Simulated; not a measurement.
# Mg7Sb8Sr4, r2SCAN: a self-consistent calculation at fixed positions

Program: an electronic-structure code (development build), plane waves with its own PAW datasets. The cell is a crystal's, with a point defect. It was generated, and needn't be a real material.

## Input

Lengths are in Å, energies in eV and positions fractional. Keys for the starting density, mixing and convergence are left out.

```yaml
crystal:
  lattice:
    - [9.65865, 0.109679, 0.233113]
    - [-4.73434, 8.028518, -0.109885]
    - [0.194178, 0.006417, 8.075964]
  atoms:
    - { symbol: Mg, position: [0.158194, 0.342214, 0.618544] }
    - { symbol: Mg, position: [0.192399, 0.865231, 0.61294] }
    - { symbol: Mg, position: [0.67873, 0.821451, 0.618024] }
    - { symbol: Mg, position: [0.34133, 0.192019, 0.377434] }
    - { symbol: Mg, position: [0.33402, 0.676596, 0.368686] }
    - { symbol: Mg, position: [0.821257, 0.180642, 0.383869] }
    - { symbol: Mg, position: [0.868447, 0.676944, 0.368837] }
    - { symbol: Sb, position: [0.211421, 0.361411, 0.253833] }
    - { symbol: Sb, position: [0.184596, 0.857243, 0.290051] }
    - { symbol: Sb, position: [0.65395, 0.352038, 0.251393] }
    - { symbol: Sb, position: [0.674279, 0.827242, 0.243806] }
    - { symbol: Sb, position: [0.321987, 0.186096, 0.757841] }
    - { symbol: Sb, position: [0.330045, 0.682972, 0.797471] }
    - { symbol: Sb, position: [0.826642, 0.173319, 0.733577] }
    - { symbol: Sb, position: [0.826563, 0.655518, 0.744256] }
    - { symbol: Sr, position: [0.033412, 0.005507, 0.021361] }
    - { symbol: Sr, position: [0.980134, 0.487736, 0.973254] }
    - { symbol: Sr, position: [0.508502, 0.004475, 0.993288] }
    - { symbol: Sr, position: [0.469142, 0.507422, 0.976726] }
kpoints:
  mp_grid: { grid: [2, 3, 3], shift: [0.0, 0.0, 0.0] }
magnetization:
  spin_polarized: false
scf:
  occupations: { method: fermi_dirac, width: 0.0828 }
  lower_state_search: "off"
hamiltonian:
  pseudopotentials: { kind: paw }
  xc: r2scan
basis:
  ecutwfc: 500
```

## Result

- Free energy: -79711.5605 eV per cell, -4195.3453 eV per atom (its zero depends on the PAW datasets)
- Energy extrapolated to zero smearing: -79711.4646 eV per cell
- Valence electrons: 230
- k-points at the start of the run: 10
- Spin: not polarised

Electrons near each atom are the smooth valence density's integral over a sphere (radii in Å: Mg 1.40, Sb 1.40, Sr 1.40). The spheres may overlap, only waves up to 11 Å⁻¹ are summed, and the values aren't ionic charges.

| Atom | Electrons |
|---|---|
| Mg 1 | 8.79 |
| Mg 2 | 8.88 |
| Mg 3 | 8.75 |
| Mg 4 | 8.92 |
| Mg 5 | 8.82 |
| Mg 6 | 8.71 |
| Mg 7 | 8.84 |
| Sb 8 | 13.30 |
| Sb 9 | 13.37 |
| Sb 10 | 13.18 |
| Sb 11 | 13.18 |
| Sb 12 | 13.22 |
| Sb 13 | 13.26 |
| Sb 14 | 13.19 |
| Sb 15 | 13.13 |
| Sr 16 | 7.98 |
| Sr 17 | 7.99 |
| Sr 18 | 7.99 |
| Sr 19 | 8.07 |

Long-wave Fourier components of the smooth valence density, as its integral over the cell times exp(-iG·r), in electrons:

| h k l | d, Å | Re | Im |
|---|---|---|---|
| 1 0 0 | 8.370 | -0.52 | -13.1 |
| 1 -1 0 | 8.202 | 7.35 | 3.63 |
| 0 1 0 | 8.082 | 0.36 | 6.69 |
| 0 0 1 | 8.069 | -13.3 | -5.93 |
| 1 0 1 | 5.936 | -6.38 | 9.08 |
| 1 -1 1 | 5.872 | -10.0 | -1.02 |
| 0 1 1 | 5.712 | -8.27 | -0.96 |
| 0 1 -1 | 5.708 | -4.61 | -5.03 |
| 1 0 -1 | 5.691 | -10.0 | -4.34 |
| 1 -1 -1 | 5.639 | 5.94 | 2.80 |
| 2 -1 0 | 4.824 | -9.06 | -9.62 |
| 1 1 0 | 4.751 | -7.48 | -0.82 |
| 1 -2 0 | 4.659 | -9.10 | -1.21 |
| 2 -1 1 | 4.231 | 10.7 | -13.1 |

This state isn't known to be the ground state.
